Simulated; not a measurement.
# Pd8Sn4Mn4, PBE: a self-consistent calculation at fixed positions

Program: an electronic-structure code (development build), plane waves with its own PAW datasets. The cell is strained, with displaced atoms. It was generated, and needn't be a real material.

## Input

Lengths are in Å, energies in eV and positions fractional. Keys for the starting density, mixing and convergence are left out.

```yaml
crystal:
  lattice:
    - [-3.078909, 3.000604, 6.150982]
    - [3.207697, -3.298953, 6.36455]
    - [3.038793, 3.045269, -0.04239]
  atoms:
    - { symbol: Pd, position: [0.250913, 0.256865, 0.999237] }
    - { symbol: Pd, position: [0.23194, 0.754277, 0.472062] }
    - { symbol: Pd, position: [0.731215, 0.260493, 0.47258] }
    - { symbol: Pd, position: [0.752097, 0.76024, 0.994261] }
    - { symbol: Sn, position: [0.391638, 0.361532, 0.543342] }
    - { symbol: Sn, position: [0.373322, 0.866641, 0.988039] }
    - { symbol: Sn, position: [0.875659, 0.375377, 0.999796] }
    - { symbol: Sn, position: [0.874527, 0.87853, 0.489538] }
    - { symbol: Mn, position: [0.107041, 0.142498, 0.49231] }
    - { symbol: Mn, position: [0.130138, 0.611368, 0.995519] }
    - { symbol: Mn, position: [0.623764, 0.126745, 0.973979] }
    - { symbol: Mn, position: [0.613243, 0.633987, 0.500859] }
    - { symbol: Pd, position: [0.993756, 0.021076, 0.993246] }
    - { symbol: Pd, position: [0.986322, 0.511269, 0.506817] }
    - { symbol: Pd, position: [0.489919, 0.997498, 0.509771] }
    - { symbol: Pd, position: [0.498702, 0.507671, 0.036438] }
kpoints:
  mp_grid: { grid: [3, 3, 4], shift: [0.0, 0.0, 0.0] }
magnetization:
  spin_polarized: false
scf:
  occupations: { method: fermi_dirac }
  lower_state_search: "off"
hamiltonian:
  pseudopotentials: { kind: paw }
  xc: pbe
basis:
  ecutwfc: 420
```

## Result

- Free energy: -95472.7218 eV per cell, -5967.0451 eV per atom (its zero depends on the PAW datasets)
- Energy extrapolated to zero smearing: -95472.1880 eV per cell
- Valence electrons: 260
- k-points at the start of the run: 19
- Spin: not polarised

Electrons near each atom are the smooth valence density's integral over a sphere (radii in Å: Pd 1.40, Sn 1.40, Mn 1.40). The spheres may overlap, only waves up to 11 Å⁻¹ are summed, and the values aren't ionic charges.

| Atom | Electrons |
|---|---|
| Pd 1 | 17.56 |
| Pd 2 | 17.54 |
| Pd 3 | 17.64 |
| Pd 4 | 17.53 |
| Sn 5 | 12.61 |
| Sn 6 | 12.51 |
| Sn 7 | 12.54 |
| Sn 8 | 12.54 |
| Mn 9 | 14.46 |
| Mn 10 | 14.49 |
| Mn 11 | 14.52 |
| Mn 12 | 14.50 |
| Pd 13 | 17.54 |
| Pd 14 | 17.52 |
| Pd 15 | 17.53 |
| Pd 16 | 17.59 |

Long-wave Fourier components of the smooth valence density, as its integral over the cell times exp(-iG·r), in electrons:

| h k l | d, Å | Re | Im |
|---|---|---|---|
| 0 1 0 | 7.417 | -1.39 | -1.86 |
| 1 0 0 | 7.087 | -0.81 | 1.77 |
| 1 1 0 | 6.252 | 0.69 | 0.61 |
| 1 -1 0 | 4.446 | -0.19 | 1.29 |
| 0 0 1 | 4.301 | 0.29 | -0.80 |
| 1 2 0 | 3.845 | 0.45 | -2.80 |
| 0 1 -1 | 3.741 | -3.09 | -4.93 |
| 0 2 0 | 3.708 | -4.67 | -8.99 |
| 2 1 0 | 3.706 | -1.42 | -0.96 |
| 0 1 1 | 3.701 | 1.63 | 1.13 |
| 1 0 -1 | 3.693 | -0.04 | -0.54 |
| 1 0 1 | 3.661 | 1.11 | -2.90 |
| 1 1 -1 | 3.576 | 2.97 | 17.0 |
| 2 0 0 | 3.544 | 5.80 | -8.76 |

This state isn't known to be the ground state.
